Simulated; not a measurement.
# TaTm, PBE: a self-consistent calculation at fixed positions

Program: an electronic-structure code (development build), plane waves with its own PAW datasets. The cell is a known structure type with other elements put in, then strained and with its atoms displaced. It was generated, and needn't be a real material.

## Input

Lengths are in Å, energies in eV and positions fractional. Keys for the starting density, mixing and convergence are left out.

```yaml
crystal:
  lattice:
    - [3.359069, 0.070099, 0.076968]
    - [0.070099, 3.363673, -0.01144]
    - [0.076968, -0.01144, 3.394346]
  atoms:
    - { symbol: Ta, position: [0.508621, 0.497558, 0.505411] }
    - { symbol: Tm, position: [0.976597, 0.984641, 0.002687] }
kpoints:
  mp_grid: { grid: [5, 5, 5], shift: [0.5, 0.0, 0.5] }
magnetization:
  spin_polarized: true
scf:
  occupations: { method: fermi_dirac }
hamiltonian:
  pseudopotentials: { kind: paw }
  xc: pbe
basis:
  ecutwfc: 420
```

## Result

- Free energy: -22842.0481 eV per cell, -11421.0240 eV per atom (its zero depends on the PAW datasets)
- Energy extrapolated to zero smearing: -22841.9375 eV per cell
- Valence electrons: 36
- k-points at the start of the run: 63
- Spin: collinear
- Total spin moment of the cell: about 1.1 μB

Electrons near each atom are the smooth valence density's integral over a sphere (radii in Å: Ta 1.40, Tm 1.40). The spheres may overlap, only waves up to 11 Å⁻¹ are summed, and the values aren't ionic charges. The spin moments are the program's own, from other spheres that don't overlap.

| Atom | Electrons | Spin moment, μB |
|---|---|---|
| Ta 1 | 11.29 | -0.08 |
| Tm 2 | 21.36 | 1.31 |

Long-wave Fourier components of the smooth valence density, as its integral over the cell times exp(-iG·r), in electrons:

| h k l | d, Å | Re | Im |
|---|---|---|---|
| 0 0 1 | 3.392 | 9.35 | -0.03 |
| 0 1 0 | 3.361 | 9.25 | 1.51 |
| 1 0 0 | 3.354 | 9.17 | 2.87 |
| 1 0 1 | 2.442 | 18.5 | 1.34 |
| 1 1 0 | 2.426 | 18.1 | 3.10 |
| 0 1 -1 | 2.397 | 18.2 | 1.76 |
| 0 1 1 | 2.378 | 18.1 | 0.98 |
| 1 0 -1 | 2.332 | 17.6 | 2.06 |
| 1 -1 0 | 2.326 | 17.7 | 0.35 |
| 1 1 1 | 1.999 | 7.80 | 2.83 |
| 1 -1 1 | 1.953 | 8.00 | 0.71 |
| 1 1 -1 | 1.948 | 7.60 | 2.90 |
| 1 -1 -1 | 1.886 | 7.81 | 0.84 |
| 0 0 2 | 1.696 | 11.9 | -0.49 |

This state isn't known to be the ground state. An open f shell has many self-consistent states, and a run often ends in a higher one.
